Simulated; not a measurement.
# Be16O16, r2SCAN: a self-consistent calculation at fixed positions

Program: an electronic-structure code (development build), plane waves with its own PAW datasets. The cell is strained, with displaced atoms. It was generated, and needn't be a real material.

## Input

Lengths are in Å, energies in eV and positions fractional. Keys for the starting density, mixing and convergence are left out.

```yaml
crystal:
  lattice:
    - [3.985306, 2.251055, 0.007213]
    - [-2.70829, 4.604683, 4.244081]
    - [2.751712, -4.652865, 4.322285]
  atoms:
    - { symbol: Be, position: [0.1689, 0.620724, 0.352382] }
    - { symbol: Be, position: [0.170448, 0.132149, 0.883172] }
    - { symbol: Be, position: [0.176389, 0.882286, 0.129968] }
    - { symbol: Be, position: [0.164972, 0.372952, 0.625684] }
    - { symbol: Be, position: [0.667527, 0.485072, 0.495208] }
    - { symbol: Be, position: [0.679437, 0.98575, 0.998731] }
    - { symbol: Be, position: [0.656996, 0.7667, 0.243849] }
    - { symbol: Be, position: [0.635378, 0.257799, 0.756551] }
    - { symbol: Be, position: [0.345283, 0.249674, 0.270007] }
    - { symbol: Be, position: [0.325643, 0.742107, 0.744747] }
    - { symbol: Be, position: [0.326372, 0.519667, 0.999943] }
    - { symbol: Be, position: [0.350846, 0.980524, 0.486759] }
    - { symbol: Be, position: [0.825601, 0.377747, 0.129888] }
    - { symbol: Be, position: [0.817429, 0.881499, 0.625569] }
    - { symbol: Be, position: [0.847099, 0.130458, 0.378513] }
    - { symbol: Be, position: [0.84995, 0.604406, 0.877207] }
    - { symbol: O, position: [0.188386, 0.31896, 0.083826] }
    - { symbol: O, position: [0.176347, 0.814833, 0.576769] }
    - { symbol: O, position: [0.170671, 0.065712, 0.32564] }
    - { symbol: O, position: [0.150499, 0.565968, 0.816794] }
    - { symbol: O, position: [0.673963, 0.209116, 0.200504] }
    - { symbol: O, position: [0.666818, 0.679882, 0.670244] }
    - { symbol: O, position: [0.638719, 0.947955, 0.455567] }
    - { symbol: O, position: [0.646377, 0.438067, 0.939615] }
    - { symbol: O, position: [0.328355, 0.425233, 0.454637] }
    - { symbol: O, position: [0.355431, 0.953169, 0.937532] }
    - { symbol: O, position: [0.320523, 0.692012, 0.185576] }
    - { symbol: O, position: [0.353623, 0.195324, 0.683699] }
    - { symbol: O, position: [0.838029, 0.565969, 0.306831] }
    - { symbol: O, position: [0.847534, 0.065157, 0.828594] }
    - { symbol: O, position: [0.825571, 0.797697, 0.049358] }
    - { symbol: O, position: [0.835367, 0.326099, 0.541347] }
kpoints:
  mp_grid: { grid: [4, 3, 3], shift: [0.5, 0.0, 0.5] }
magnetization:
  spin_polarized: false
scf:
  occupations: { method: fermi_dirac, width: 0.0126 }
  lower_state_search: "off"
hamiltonian:
  pseudopotentials: { kind: paw }
  xc: r2scan
basis:
  ecutwfc: 500
```

## Result

- Free energy: -10638.9133 eV per cell, -332.4660 eV per atom (its zero depends on the PAW datasets)
- Energy extrapolated to zero smearing: -10638.9133 eV per cell
- Valence electrons: 128
- k-points at the start of the run: 18
- Spin: not polarised

Electrons near each atom are the smooth valence density's integral over a sphere (radii in Å: Be 1.31, O 0.95). The spheres may overlap, only waves up to 11 Å⁻¹ are summed, and the values aren't ionic charges.

| Atom | Electrons |
|---|---|
| Be 1 | 4.47 |
| Be 2 | 4.56 |
| Be 3 | 4.28 |
| Be 4 | 5.23 |
| Be 5 | 5.61 |
| Be 6 | 4.94 |
| Be 7 | 4.24 |
| Be 8 | 4.91 |
| Be 9 | 5.29 |
| Be 10 | 4.72 |
| Be 11 | 5.06 |
| Be 12 | 5.90 |
| Be 13 | 5.00 |
| Be 14 | 4.44 |
| Be 15 | 4.87 |
| Be 16 | 5.39 |
| O 17 | 5.95 |
| O 18 | 5.98 |
| O 19 | 6.04 |
| O 20 | 6.08 |
| O 21 | 6.02 |
| O 22 | 5.97 |
| O 23 | 6.09 |
| O 24 | 6.04 |
| O 25 | 6.06 |
| O 26 | 5.98 |
| O 27 | 6.09 |
| O 28 | 6.04 |
| O 29 | 6.00 |
| O 30 | 5.98 |
| O 31 | 6.02 |
| O 32 | 6.07 |

Long-wave Fourier components of the smooth valence density, as the integral over the cell of the density times exp(-iG·r), in electrons:

| h k l | d, Å | Re | Im |
|---|---|---|---|
| 0 0 1 | 6.746 | -1.28 | -0.31 |
| 0 1 0 | 6.651 | -1.88 | -1.28 |
| 0 1 -1 | 5.372 | 1.62 | 0.60 |
| 1 0 0 | 4.576 | -2.36 | -0.91 |
| 0 1 1 | 4.283 | -2.23 | 2.66 |
| 1 0 1 | 3.812 | 0.68 | -0.40 |
| 1 -1 0 | 3.786 | -1.44 | -2.82 |
| 1 0 -1 | 3.763 | 0.80 | 1.54 |
| 1 1 0 | 3.754 | -2.11 | 0.20 |
| 1 -1 1 | 3.516 | 1.42 | 1.38 |
| 1 1 -1 | 3.452 | 2.87 | 2.35 |
| 0 0 2 | 3.373 | 2.89 | -0.51 |
| 0 2 0 | 3.325 | -0.47 | 0.61 |
| 0 1 -2 | 3.322 | -1.49 | -2.64 |

This state isn't known to be the ground state.
